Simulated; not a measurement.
# Tl12S12As4, r2SCAN: a self-consistent calculation at fixed positions

Program: an electronic-structure code (development build), plane waves with its own PAW datasets. The cell is a crystal's, with a point defect. It was generated, and needn't be a real material.

## Input

Lengths are in Å, energies in eV and positions fractional. Keys for the starting density, mixing and convergence are left out.

```yaml
crystal:
  lattice:
    - [4.256314, 5.755394, 0.030367]
    - [-7.35443, 5.675442, -0.112736]
    - [1.179875, 1.382924, 10.52678]
  atoms:
    - { symbol: Tl, position: [0.668579, 0.987156, 0.306899] }
    - { symbol: Tl, position: [0.168993, 0.983445, 0.821061] }
    - { symbol: Tl, position: [0.193257, 0.501624, 0.324497] }
    - { symbol: Tl, position: [0.691865, 0.488592, 0.811015] }
    - { symbol: Tl, position: [0.293768, 0.21039, 0.505754] }
    - { symbol: Tl, position: [0.805945, 0.185836, 0.990824] }
    - { symbol: Tl, position: [0.816255, 0.689705, 0.48404] }
    - { symbol: Tl, position: [0.277067, 0.68585, 0.003095] }
    - { symbol: Tl, position: [0.826878, 0.291557, 0.488959] }
    - { symbol: Tl, position: [0.296533, 0.31371, 0.011531] }
    - { symbol: Tl, position: [0.28948, 0.786742, 0.505746] }
    - { symbol: S, position: [0.828355, 0.820964, 0.014945] }
    - { symbol: As, position: [0.205964, 0.01461, 0.205686] }
    - { symbol: As, position: [0.701343, 0.00448, 0.753148] }
    - { symbol: As, position: [0.701774, 0.488695, 0.230955] }
    - { symbol: As, position: [0.213173, 0.51313, 0.726792] }
    - { symbol: S, position: [0.399999, 0.014814, 0.041118] }
    - { symbol: S, position: [0.884003, 0.004679, 0.518404] }
    - { symbol: Tl, position: [0.89903, 0.490188, 0.02113] }
    - { symbol: S, position: [0.422877, 0.538284, 0.527613] }
    - { symbol: S, position: [0.035512, 0.181444, 0.212807] }
    - { symbol: S, position: [0.531491, 0.187863, 0.717972] }
    - { symbol: S, position: [0.514429, 0.656981, 0.217525] }
    - { symbol: S, position: [0.053707, 0.68677, 0.720027] }
    - { symbol: S, position: [0.539984, 0.314926, 0.211034] }
    - { symbol: S, position: [0.044141, 0.30051, 0.710214] }
    - { symbol: S, position: [0.017401, 0.818688, 0.208732] }
    - { symbol: S, position: [0.508204, 0.806391, 0.727733] }
kpoints:
  mp_grid: { grid: [3, 2, 2], shift: [0.5, 0.5, 0.5] }
magnetization:
  spin_polarized: false
scf:
  occupations: { method: fermi_dirac }
  lower_state_search: "off"
hamiltonian:
  pseudopotentials: { kind: paw }
  xc: r2scan
total_charge: -1
basis:
  ecutwfc: 500
```

## Result

- Free energy: -167825.1654 eV per cell, -5993.7559 eV per atom (its zero depends on the PAW datasets)
- Energy extrapolated to zero smearing: -167825.0415 eV per cell
- Valence electrons: 289
- k-points at the start of the run: 6
- Spin: not polarised

Electrons near each atom are the smooth valence density's integral over a sphere (radii in Å: Tl 1.40, S 1.32, As 1.40). The spheres may overlap, only waves up to 11 Å⁻¹ are summed, and the values aren't ionic charges.

| Atom | Electrons |
|---|---|
| Tl 1 | 11.20 |
| Tl 2 | 11.21 |
| Tl 3 | 11.25 |
| Tl 4 | 11.22 |
| Tl 5 | 11.23 |
| Tl 6 | 11.24 |
| Tl 7 | 11.19 |
| Tl 8 | 11.22 |
| Tl 9 | 11.24 |
| Tl 10 | 11.25 |
| Tl 11 | 11.32 |
| S 12 | 5.06 |
| As 13 | 14.88 |
| As 14 | 14.03 |
| As 15 | 14.82 |
| As 16 | 14.45 |
| S 17 | 5.53 |
| S 18 | 5.23 |
| Tl 19 | 11.46 |
| S 20 | 5.37 |
| S 21 | 5.69 |
| S 22 | 5.40 |
| S 23 | 5.49 |
| S 24 | 5.65 |
| S 25 | 5.56 |
| S 26 | 5.32 |
| S 27 | 5.28 |
| S 28 | 5.25 |

Long-wave Fourier components of the smooth valence density, as its integral over the cell times exp(-iG·r), in electrons:

| h k l | d, Å | Re | Im |
|---|---|---|---|
| 0 0 1 | 10.517 | 4.65 | -2.87 |
| 0 1 0 | 9.286 | -10.9 | -7.06 |
| 1 0 0 | 7.047 | 7.51 | -5.76 |
| 0 1 -1 | 7.046 | 1.68 | -9.60 |
| 0 1 1 | 6.878 | -2.94 | -5.96 |
| 1 0 1 | 6.393 | 6.30 | -0.20 |
| 1 1 0 | 5.681 | 7.58 | -1.81 |
| 1 -1 0 | 5.549 | -11.8 | 0.67 |
| 1 0 -1 | 5.433 | 0.95 | -1.59 |
| 1 1 1 | 5.284 | -13.8 | -12.8 |
| 0 0 2 | 5.258 | -10.9 | -5.20 |
| 1 -1 1 | 5.247 | -24.0 | -28.6 |
| 1 1 -1 | 4.754 | 25.3 | -6.26 |
| 0 2 0 | 4.643 | 30.8 | -7.50 |

This state isn't known to be the ground state.
